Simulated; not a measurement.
# Pd3Gd3Mg3, r2SCAN: a self-consistent calculation at fixed positions

Program: an electronic-structure code (development build), plane waves with its own PAW datasets. The cell is strained, with displaced atoms. It was generated, and needn't be a real material.

## Input

Lengths are in Å, energies in eV and positions fractional. Keys for the starting density, mixing and convergence are left out.

```yaml
crystal:
  lattice:
    - [7.592075, 0.043414, 0.153144]
    - [-3.75844, 6.537215, -0.254767]
    - [0.082503, -0.11085, 4.032982]
  atoms:
    - { symbol: Pd, position: [0.359846, 0.683254, 0.491713] }
    - { symbol: Pd, position: [0.665151, 0.320776, 0.508344] }
    - { symbol: Gd, position: [0.417453, 0.020881, 0.983286] }
    - { symbol: Gd, position: [0.576469, 0.579202, 0.989779] }
    - { symbol: Gd, position: [0.004962, 0.407301, 0.008763] }
    - { symbol: Pd, position: [0.991871, 0.981109, 0.006066] }
    - { symbol: Mg, position: [0.752407, 0.010282, 0.495649] }
    - { symbol: Mg, position: [0.225902, 0.208562, 0.475787] }
    - { symbol: Mg, position: [0.013697, 0.770909, 0.462987] }
kpoints:
  mp_grid: { grid: [3, 3, 5], shift: [0.0, 0.5, 0.0] }
magnetization:
  spin_polarized: false
scf:
  occupations: { method: fermi_dirac, width: 0.0645 }
  lower_state_search: standard
hamiltonian:
  pseudopotentials: { kind: paw }
  xc: r2scan
basis:
  ecutwfc: 500
```

## Result

- Free energy: -54756.6364 eV per cell, -6084.0707 eV per atom (its zero depends on the PAW datasets)
- Energy extrapolated to zero smearing: -54756.5519 eV per cell
- Valence electrons: 138
- k-points at the start of the run: 23
- Spin: not polarised

Electrons near each atom are the smooth valence density's integral over a sphere (radii in Å: Pd 1.40, Gd 1.40, Mg 1.40). The spheres may overlap, only waves up to 11 Å⁻¹ are summed, and the values aren't ionic charges.

| Atom | Electrons |
|---|---|
| Pd 1 | 17.35 |
| Pd 2 | 17.39 |
| Gd 3 | 15.89 |
| Gd 4 | 15.84 |
| Gd 5 | 15.82 |
| Pd 6 | 17.44 |
| Mg 7 | 9.06 |
| Mg 8 | 9.08 |
| Mg 9 | 9.06 |

Long-wave Fourier components of the smooth valence density, as the integral over the cell of the density times exp(-iG·r), in electrons:

| h k l | d, Å | Re | Im |
|---|---|---|---|
| 1 0 0 | 6.603 | -3.72 | 0.61 |
| 0 1 0 | 6.551 | 3.85 | -1.44 |
| 1 -1 0 | 6.529 | -0.74 | -1.21 |
| 0 0 1 | 4.026 | 0.88 | -2.36 |
| 1 1 0 | 3.807 | 20.2 | -9.47 |
| 2 -1 0 | 3.793 | 16.5 | 4.45 |
| 1 -2 0 | 3.764 | 19.6 | -16.8 |
| 1 -1 1 | 3.527 | 12.2 | -2.79 |
| 0 1 -1 | 3.517 | 3.52 | -0.40 |
| 1 0 1 | 3.450 | 8.49 | -5.48 |
| 1 0 -1 | 3.425 | 12.3 | 3.93 |
| 0 1 1 | 3.349 | 5.95 | -0.71 |
| 1 -1 -1 | 3.334 | 10.5 | 0.26 |
| 2 0 0 | 3.302 | 20.5 | -0.88 |

This state isn't known to be the ground state. Spin polarisation was switched off, and a magnetic state may lie much lower.
